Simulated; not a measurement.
# Ho2Pb2, a composed functional: a self-consistent calculation at fixed positions

Program: an electronic-structure code (development build), plane waves with its own PAW datasets. The cell is a known structure type with other elements put in, then strained and with its atoms displaced. It was generated, and needn't be a real material.

## Input

Lengths are in Å, energies in eV and positions fractional. Keys for the starting density, mixing and convergence are left out.

```yaml
crystal:
  lattice:
    - [4.311869, 0.037238, -0.029341]
    - [2.106982, -5.62243, -0.084663]
    - [0.028495, -0.051707, -4.235278]
  atoms:
    - { symbol: Ho, position: [0.128551, 0.696106, 0.726322] }
    - { symbol: Ho, position: [0.869742, 0.263955, 0.261047] }
    - { symbol: Pb, position: [0.429869, 0.136328, 0.740542] }
    - { symbol: Pb, position: [0.565938, 0.897005, 0.244738] }
kpoints:
  mp_grid: { grid: [5, 3, 4], shift: [0.5, 0.0, 0.0] }
magnetization:
  spin_polarized: false
scf:
  occupations: { method: fermi_dirac }
  lower_state_search: "off"
hamiltonian:
  pseudopotentials: { kind: paw }
  xc:
    exchange: { pbe: { weight: 1.0, kappa: 0.473, mu: 0.2056 } }
    correlation: pbe
basis:
  ecutwfc: 420
```

## Result

- Free energy: -46303.0706 eV per cell, -11575.7676 eV per atom (its zero depends on the PAW datasets)
- Energy extrapolated to zero smearing: -46302.3813 eV per cell
- Valence electrons: 70
- k-points at the start of the run: 31
- Spin: not polarised

Electrons near each atom are the smooth valence density's integral over a sphere (radii in Å: Ho 1.40, Pb 1.40). The spheres may overlap, only waves up to 11 Å⁻¹ are summed, and the values aren't ionic charges.

| Atom | Electrons |
|---|---|
| Ho 1 | 18.99 |
| Ho 2 | 19.08 |
| Pb 3 | 12.60 |
| Pb 4 | 12.59 |

Long-wave Fourier components of the smooth valence density, as its integral over the cell times exp(-iG·r), in electrons:

| h k l | d, Å | Re | Im |
|---|---|---|---|
| 0 1 0 | 5.639 | 9.12 | -2.73 |
| 0 0 1 | 4.234 | -3.85 | -0.18 |
| 1 0 0 | 4.051 | 4.54 | -0.10 |
| 1 1 0 | 4.003 | -0.17 | 4.03 |
| 0 1 1 | 3.427 | -16.1 | -5.31 |
| 0 1 -1 | 3.346 | 17.3 | 4.27 |
| 1 1 1 | 2.941 | -27.8 | -3.81 |
| 1 0 1 | 2.933 | 23.5 | 1.16 |
| 1 0 -1 | 2.921 | -27.1 | 0.91 |
| 1 1 -1 | 2.878 | 24.7 | 1.16 |
| 1 -1 0 | 2.858 | -27.6 | 2.07 |
| 0 2 0 | 2.820 | -22.2 | -6.10 |
| 1 2 0 | 2.809 | -29.7 | -4.81 |
| 1 -1 -1 | 2.380 | -19.7 | 0.79 |

This state isn't known to be the ground state.
